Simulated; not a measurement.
# C6K6, a composed functional: a self-consistent calculation at fixed positions

Program: an electronic-structure code (development build), plane waves with its own PAW datasets. The cell is a slab in vacuum. It was generated, and needn't be a real material.

## Input

Lengths are in Å, energies in eV and positions fractional. Keys for the starting density, mixing and convergence are left out.

```yaml
crystal:
  lattice:
    - [7.289789, 0.0, 0.0]
    - [-3.188252, -7.795818, 0.0]
    - [0.0, 0.0, 16.163766]
  atoms:
    - { symbol: C, position: [0.513016, 0.731315, 0.077276] }
    - { symbol: C, position: [0.014517, 0.80874, 0.198061] }
    - { symbol: C, position: [0.481694, 0.80543, 0.339607] }
    - { symbol: C, position: [0.009524, 0.255046, 0.06674] }
    - { symbol: C, position: [0.508895, 0.332178, 0.190377] }
    - { symbol: C, position: [0.040967, 0.325455, 0.351221] }
    - { symbol: K, position: [0.254512, 0.015965, 0.074138] }
    - { symbol: K, position: [0.699698, 0.103491, 0.213596] }
    - { symbol: K, position: [0.203525, 0.063098, 0.304706] }
    - { symbol: K, position: [0.730411, 0.533942, 0.060255] }
    - { symbol: K, position: [0.256195, 0.564453, 0.191153] }
    - { symbol: K, position: [0.700754, 0.554295, 0.333794] }
kpoints:
  mp_grid: { grid: [3, 3, 1], shift: [0.5, 0.0, 0.0] }
magnetization:
  spin_polarized: false
scf:
  occupations: { method: cold, width: 0.0549 }
  lower_state_search: "off"
hamiltonian:
  pseudopotentials: { kind: paw }
  xc: { exchange: r2scan, correlation: pbesol }
basis:
  ecutwfc: 500
```

## Result

- Free energy: -10750.3796 eV per cell, -895.8650 eV per atom (its zero depends on the PAW datasets)
- Energy extrapolated to zero smearing: -10750.3781 eV per cell
- Valence electrons: 78
- k-points at the start of the run: 5
- Spin: not polarised

Electrons near each atom are the smooth valence density's integral over a sphere (radii in Å: C 1.06, K 1.40). The spheres may overlap, only waves up to 11 Å⁻¹ are summed, and the values aren't ionic charges.

| Atom | Electrons |
|---|---|
| C 1 | 3.05 |
| C 2 | 3.08 |
| C 3 | 3.00 |
| C 4 | 2.99 |
| C 5 | 3.12 |
| C 6 | 3.00 |
| K 7 | 7.83 |
| K 8 | 7.83 |
| K 9 | 7.85 |
| K 10 | 7.85 |
| K 11 | 7.85 |
| K 12 | 7.81 |

Long-wave Fourier components of the smooth valence density, as its integral over the cell times exp(-iG·r), in electrons:

| h k l | d, Å | Re | Im |
|---|---|---|---|
| 0 0 1 | 16.164 | 19.1 | -57.2 |
| 0 0 2 | 8.082 | -16.8 | -12.9 |
| 0 1 0 | 7.796 | -2.63 | -0.80 |
| 0 1 1 | 7.022 | -1.69 | 1.07 |
| 0 1 -1 | 7.022 | 0.74 | -0.17 |
| 1 0 0 | 6.747 | -4.09 | -2.00 |
| 1 -1 0 | 6.451 | 4.62 | -7.63 |
| 1 0 1 | 6.227 | -3.95 | 2.17 |
| 1 0 -1 | 6.227 | 0.96 | -4.53 |
| 1 -1 1 | 5.992 | -3.96 | -6.32 |
| 1 -1 -1 | 5.992 | 3.22 | -2.51 |
| 0 1 2 | 5.611 | -2.69 | 1.89 |
| 0 1 -2 | 5.611 | -3.32 | 2.50 |
| 0 0 3 | 5.388 | 8.69 | -6.14 |

This state isn't known to be the ground state.
